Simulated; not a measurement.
# TeO2Ho2, PBE +U: a self-consistent calculation at fixed positions

Program: an electronic-structure code (development build), plane waves with its own PAW datasets. The cell is a known structure type with other elements put in, then strained and with its atoms displaced. It was generated, and needn't be a real material.

## Input

Lengths are in Å, energies in eV and positions fractional. Keys for the starting density, mixing and convergence are left out.

```yaml
crystal:
  lattice:
    - [0.002609, 3.903116, 0.000334]
    - [3.901068, 0.002609, 0.002441]
    - [1.94798, 1.952335, -6.165964]
  atoms:
    - { symbol: Te, position: [0.055283, 0.989603, 0.000361] }
    - { symbol: O, position: [0.253531, 0.770402, 0.478684] }
    - { symbol: O, position: [0.730979, 0.295745, 0.480096] }
    - { symbol: Ho, position: [0.3287, 0.310212, 0.337675], spin: 4.0 }
    - { symbol: Ho, position: [0.683077, 0.593277, 0.681205], spin: -4.0 }
kpoints:
  mp_grid: { grid: [5, 5, 3], shift: [0.5, 0.0, 0.0] }
magnetization:
  spin_polarized: true
scf:
  occupations: { method: fermi_dirac }
hamiltonian:
  pseudopotentials: { kind: paw }
  xc: pbe
  hubbard:
    projectors: all-electron-ortho-atomic
    sites: [{ species: Ho, l: f, u_eff: 2.62 }]
basis:
  ecutwfc: 420
```

## Result

- Free energy: -30760.8816 eV per cell, -6152.1763 eV per atom (its zero depends on the PAW datasets)
- Energy extrapolated to zero smearing: -30760.8713 eV per cell
- Valence electrons: 70
- k-points at the start of the run: 38
- Spin: collinear
- Total spin moment of the cell: about 0.0 μB

Electrons near each atom are the smooth valence density's integral over a sphere (radii in Å: Te 1.40, O 0.95, Ho 1.40). The spheres may overlap, only waves up to 11 Å⁻¹ are summed, and the values aren't ionic charges. The spin moments are the program's own, from other spheres that don't overlap.

| Atom | Electrons | Spin moment, μB |
|---|---|---|
| Te 1 | 14.21 | -0.01 |
| O 2 | 5.79 | 0.00 |
| O 3 | 5.83 | 0.00 |
| Ho 4 | 19.20 | 3.84 |
| Ho 5 | 19.01 | -3.79 |

Long-wave Fourier components of the smooth valence density, as its integral over the cell times exp(-iG·r), in electrons:

| h k l | d, Å | Re | Im |
|---|---|---|---|
| 0 0 1 | 6.167 | -14.7 | -0.49 |
| 1 0 0 | 3.721 | -3.69 | -3.39 |
| 1 0 1 | 3.721 | -6.54 | -2.01 |
| 0 1 0 | 3.721 | -7.99 | -4.86 |
| 0 1 1 | 3.718 | 0.55 | -2.22 |
| 0 0 2 | 3.084 | 3.53 | 4.20 |
| 0 1 -1 | 2.832 | 33.3 | 9.34 |
| 1 0 -1 | 2.831 | 34.9 | -2.49 |
| 1 0 2 | 2.830 | 33.2 | -7.20 |
| 0 1 2 | 2.828 | 33.4 | 5.21 |
| 1 1 1 | 2.761 | 24.4 | 3.02 |
| 1 -1 0 | 2.757 | 23.0 | -13.9 |
| 1 1 0 | 2.521 | 5.94 | -6.05 |
| 1 1 2 | 2.519 | 3.33 | -3.23 |

This state isn't known to be the ground state. An open f shell has many self-consistent states, and a run often ends in a higher one.
